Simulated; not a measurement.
# Ag2Ga2S4, r2SCAN: a self-consistent calculation at fixed positions

Program: an electronic-structure code (development build), plane waves with its own PAW datasets. The cell matches entry 1509348 of the Crystallography Open Database, at 0.988 times its volume per atom.

## Input

Lengths are in Å, energies in eV and positions fractional. Keys for the starting density, mixing and convergence are left out.

```yaml
crystal:
  lattice:
    - [0.0, 5.7205, 0.0]
    - [5.7205, 0.0, 0.0]
    - [2.86025, 2.86025, -5.109901]
  atoms:
    - { symbol: Ag, position: [0.0, 0.0, 0.0] }
    - { symbol: Ag, position: [0.75, 0.25, 0.5] }
    - { symbol: Ga, position: [0.5, 0.5, 0.0] }
    - { symbol: Ga, position: [0.25, 0.75, 0.5] }
    - { symbol: S, position: [0.375, 0.405, 0.75] }
    - { symbol: S, position: [0.595, 0.125, 0.25] }
    - { symbol: S, position: [0.875, 0.845, 0.75] }
    - { symbol: S, position: [0.155, 0.625, 0.25] }
kpoints:
  mp_grid: { grid: [4, 4, 4], shift: [0.0, 0.0, 0.5] }
magnetization:
  spin_polarized: false
scf:
  occupations: { method: fermi_dirac }
  lower_state_search: "off"
hamiltonian:
  pseudopotentials: { kind: paw }
  xc: r2scan
basis:
  ecutwfc: 500
```

## Result

- Free energy: -26416.6875 eV per cell, -3302.0859 eV per atom (its zero depends on the PAW datasets)
- Energy extrapolated to zero smearing: -26416.6875 eV per cell
- Valence electrons: 88
- k-points at the start of the run: 11
- Spin: not polarised

Electrons near each atom are the smooth valence density's integral over a sphere (radii in Å: Ag 1.40, Ga 1.40, S 1.32). The spheres may overlap, only waves up to 11 Å⁻¹ are summed, and the values aren't ionic charges.

| Atom | Electrons |
|---|---|
| Ag 1 | 18.14 |
| Ag 2 | 18.14 |
| Ga 3 | 12.29 |
| Ga 4 | 12.29 |
| S 5 | 5.47 |
| S 6 | 5.47 |
| S 7 | 5.47 |
| S 8 | 5.47 |

Long-wave Fourier components of the smooth valence density, as its integral over the cell times exp(-iG·r), in electrons:

| h k l | d, Å | Re | Im |
|---|---|---|---|
| 0 1 0 | 4.992 | 3.98 | -3.98 |
| 0 1 1 | 4.992 | 3.98 | 3.98 |
| 1 0 0 | 4.992 | 3.98 | 3.98 |
| 1 0 1 | 4.992 | 3.98 | -3.98 |
| 1 1 0 | 3.172 | 44.8 | 11.3 |
| 1 1 2 | 3.172 | 44.8 | -11.3 |
| 1 -1 1 | 3.172 | 44.8 | 11.3 |
| 1 -1 -1 | 3.172 | 44.8 | -11.3 |
| 0 1 2 | 2.927 | 4.28 | -4.28 |
| 0 1 -1 | 2.927 | 4.28 | 4.28 |
| 1 0 2 | 2.927 | 4.28 | 4.28 |
| 1 0 -1 | 2.927 | 4.28 | -4.28 |
| 0 2 1 | 2.860 | 32.8 | 0.00 |
| 2 0 1 | 2.860 | 32.8 | 0.00 |

This state isn't known to be the ground state.
